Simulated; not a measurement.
# Be2Se2, revPBE: a self-consistent calculation at fixed positions

Program: an electronic-structure code (development build), plane waves with its own PAW datasets. The cell is strained, with displaced atoms. It was generated, and needn't be a real material.

## Input

Lengths are in Å, energies in eV and positions fractional. Keys for the starting density, mixing and convergence are left out.

```yaml
crystal:
  lattice:
    - [-2.48655, 5.086136, 2.582199]
    - [2.569417, 0.058843, 2.547379]
    - [2.608689, 2.594352, 0.019572]
  atoms:
    - { symbol: Be, position: [0.01045, 0.002249, 0.992015] }
    - { symbol: Be, position: [0.489269, 0.524659, 0.986702] }
    - { symbol: Se, position: [0.119633, 0.374646, 0.265843] }
    - { symbol: Se, position: [0.624318, 0.888389, 0.243581] }
kpoints:
  mp_grid: { grid: [3, 6, 6], shift: [0.0, 0.0, 0.0] }
magnetization:
  spin_polarized: false
scf:
  occupations: { method: fermi_dirac }
  lower_state_search: "off"
hamiltonian:
  pseudopotentials: { kind: paw }
  xc: revpbe
basis:
  ecutwfc: 420
```

## Result

- Free energy: -11136.6588 eV per cell, -2784.1647 eV per atom (its zero depends on the PAW datasets)
- Energy extrapolated to zero smearing: -11136.6588 eV per cell
- Valence electrons: 36
- k-points at the start of the run: 56
- Spin: not polarised

Electrons near each atom are the smooth valence density's integral over a sphere (radii in Å: Be 1.31, Se 1.40). The spheres may overlap, only waves up to 11 Å⁻¹ are summed, and the values aren't ionic charges.

| Atom | Electrons |
|---|---|
| Be 1 | 2.24 |
| Be 2 | 2.19 |
| Se 3 | 15.34 |
| Se 4 | 15.26 |

Long-wave Fourier components of the smooth valence density, as its integral over the cell times exp(-iG·r), in electrons:

| h k l | d, Å | Re | Im |
|---|---|---|---|
| 1 0 0 | 5.868 | 0.26 | 0.14 |
| 0 1 1 | 3.124 | 0.45 | 0.46 |
| 1 0 1 | 3.094 | -0.86 | 0.78 |
| 0 1 0 | 3.054 | 0.64 | -0.62 |
| 1 1 1 | 2.998 | 2.25 | 21.8 |
| 0 0 1 | 2.967 | 0.45 | -21.6 |
| 2 0 0 | 2.934 | 1.87 | -21.5 |
| 1 -1 0 | 2.907 | -0.27 | 21.4 |
| 1 -1 -1 | 2.567 | -18.8 | -1.75 |
| 2 0 1 | 2.553 | -18.8 | -0.11 |
| 1 1 0 | 2.546 | -18.7 | 0.40 |
| 1 0 -1 | 2.352 | -1.10 | 1.02 |
| 2 -1 0 | 2.309 | 0.21 | -0.24 |
| 2 -1 -1 | 1.965 | -0.54 | -0.69 |

This state isn't known to be the ground state.
